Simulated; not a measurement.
# BiRuF6, r2SCAN: a self-consistent calculation at fixed positions

Program: an electronic-structure code (development build), plane waves with its own PAW datasets. The cell is a known structure type with other elements put in, at an estimated volume. It was generated, and needn't be a real material.

## Input

Lengths are in Å, energies in eV and positions fractional. Keys for the starting density, mixing and convergence are left out.

```yaml
crystal:
  lattice:
    - [2.66627589, 4.61812577, 0.0]
    - [-2.66627589, 4.61812577, 0.0]
    - [-2.66627589, 1.53937164, 4.78525105]
  atoms:
    - { symbol: Bi, position: [0.5, 0.0, 0.5] }
    - { symbol: Ru, position: [0.0, 0.0, 0.0] }
    - { symbol: F, position: [0.238, 0.1248, 0.7609] }
    - { symbol: F, position: [0.6372, 0.4771, 0.7609] }
    - { symbol: F, position: [0.8857, 0.8763, 0.7609] }
    - { symbol: F, position: [0.762, 0.8752, 0.2391] }
    - { symbol: F, position: [0.3628, 0.5229, 0.2391] }
    - { symbol: F, position: [0.1143, 0.1237, 0.2391] }
kpoints:
  mp_grid: { grid: [4, 5, 4], shift: [0.5, 0.5, 0.5] }
magnetization:
  spin_polarized: false
scf:
  occupations: { method: fermi_dirac }
  lower_state_search: "off"
hamiltonian:
  pseudopotentials: { kind: paw }
  xc: r2scan
basis:
  ecutwfc: 500
```

## Result

- Free energy: -23159.3302 eV per cell, -2894.9163 eV per atom (its zero depends on the PAW datasets)
- Energy extrapolated to zero smearing: -23159.2100 eV per cell
- Valence electrons: 73
- k-points at the start of the run: 40
- Spin: not polarised

Electrons near each atom are the smooth valence density's integral over a sphere (radii in Å: Bi 1.40, Ru 1.40, F 0.96). The spheres may overlap, only waves up to 11 Å⁻¹ are summed, and the values aren't ionic charges.

| Atom | Electrons |
|---|---|
| Bi 1 | 12.83 |
| Ru 2 | 15.50 |
| F 3 | 6.78 |
| F 4 | 6.78 |
| F 5 | 6.78 |
| F 6 | 6.78 |
| F 7 | 6.78 |
| F 8 | 6.78 |

Long-wave Fourier components of the smooth valence density, as its integral over the cell times exp(-iG·r), in electrons:

| h k l | d, Å | Re | Im |
|---|---|---|---|
| 0 0 1 | 4.785 | 4.29 | 0.00 |
| 1 0 0 | 4.396 | 3.90 | 0.00 |
| 0 1 1 | 4.396 | 3.90 | 0.00 |
| 1 1 0 | 4.396 | 3.90 | 0.00 |
| 0 1 0 | 3.884 | 26.3 | 0.00 |
| 1 0 -1 | 3.884 | 26.3 | 0.00 |
| 1 1 1 | 3.884 | 26.3 | 0.00 |
| 0 1 2 | 2.834 | 12.1 | 0.00 |
| 1 0 1 | 2.834 | 12.1 | 0.00 |
| 1 1 -1 | 2.834 | 12.1 | 0.00 |
| 1 -1 -1 | 2.666 | 1.17 | 0.00 |
| 2 1 0 | 2.666 | 1.17 | 0.00 |
| 1 2 1 | 2.666 | 1.17 | 0.00 |
| 1 0 -2 | 2.438 | 0.38 | 0.00 |

This state isn't known to be the ground state.
